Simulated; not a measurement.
# Pb2Ti2O6, PBE +U: a self-consistent calculation at fixed positions

Program: an electronic-structure code (development build), plane waves with its own PAW datasets. The cell matches entry 9011190 of the Crystallography Open Database, at 1.002 times its volume per atom.

## Input

Lengths are in Å, energies in eV and positions fractional. Keys for the starting density, mixing and convergence are left out.

```yaml
crystal:
  lattice:
    - [3.89723937, 3.89723937, 0.0]
    - [3.89723937, -3.89723937, 0.0]
    - [0.0, 0.0, 4.17339805]
  atoms:
    - { symbol: Pb, position: [0.0, 0.0, 0.0] }
    - { symbol: Pb, position: [0.5, 0.5, 0.0] }
    - { symbol: Ti, position: [0.0, 0.5, 0.54] }
    - { symbol: Ti, position: [0.5, 0.0, 0.54] }
    - { symbol: O, position: [0.0, 0.5, 0.118] }
    - { symbol: O, position: [0.5, 0.0, 0.118] }
    - { symbol: O, position: [0.25, 0.25, 0.621] }
    - { symbol: O, position: [0.75, 0.75, 0.621] }
    - { symbol: O, position: [0.25, 0.75, 0.621] }
    - { symbol: O, position: [0.75, 0.25, 0.621] }
kpoints:
  mp_grid: { grid: [3, 3, 4], shift: [0.0, 0.0, 0.5] }
magnetization:
  spin_polarized: false
scf:
  occupations: { method: fermi_dirac }
hamiltonian:
  pseudopotentials: { kind: paw }
  xc: pbe
  hubbard:
    projectors: all-electron-ortho-atomic
    sites: [{ species: Ti, l: d, u_eff: 6.74 }]
basis:
  ecutwfc: 420
```

## Result

- Free energy: -32213.5876 eV per cell, -3221.3588 eV per atom (its zero depends on the PAW datasets)
- Energy extrapolated to zero smearing: -32213.5876 eV per cell
- Valence electrons: 88
- k-points at the start of the run: 6
- Spin: not polarised

Electrons near each atom are the smooth valence density's integral over a sphere (radii in Å: Pb 1.40, Ti 1.40, O 0.95). The spheres may overlap, only waves up to 11 Å⁻¹ are summed, and the values aren't ionic charges.

| Atom | Electrons |
|---|---|
| Pb 1 | 11.86 |
| Pb 2 | 11.86 |
| Ti 3 | 11.90 |
| Ti 4 | 11.90 |
| O 5 | 5.74 |
| O 6 | 5.74 |
| O 7 | 5.75 |
| O 8 | 5.75 |
| O 9 | 5.75 |
| O 10 | 5.75 |

Eigenvalues of the Hubbard occupation matrices (for one spin):

- Ti 3 3d: 0.12 0.17 0.17 0.28 0.29
- Ti 4 3d: 0.12 0.17 0.17 0.28 0.29

Long-wave Fourier components of the smooth valence density, as its integral over the cell times exp(-iG·r), in electrons:

| h k l | d, Å | Re | Im |
|---|---|---|---|
| 0 0 1 | 4.173 | -4.96 | 11.6 |
| 1 1 0 | 3.897 | -8.46 | 0.00 |
| 1 -1 0 | 3.897 | -8.46 | 0.00 |
| 1 1 1 | 2.848 | 20.8 | 2.52 |
| 1 1 -1 | 2.848 | 20.8 | -2.52 |
| 1 -1 1 | 2.848 | 20.8 | 2.52 |
| 1 -1 -1 | 2.848 | 20.8 | -2.52 |
| 0 2 0 | 2.756 | 18.2 | 0.00 |
| 2 0 0 | 2.756 | 18.2 | 0.00 |
| 0 2 1 | 2.300 | 15.8 | -12.3 |
| 0 2 -1 | 2.300 | 15.8 | 12.3 |
| 2 0 1 | 2.300 | 15.8 | -12.3 |
| 2 0 -1 | 2.300 | 15.8 | 12.3 |
| 0 0 2 | 2.087 | 19.1 | -24.3 |

This state isn't known to be the ground state.
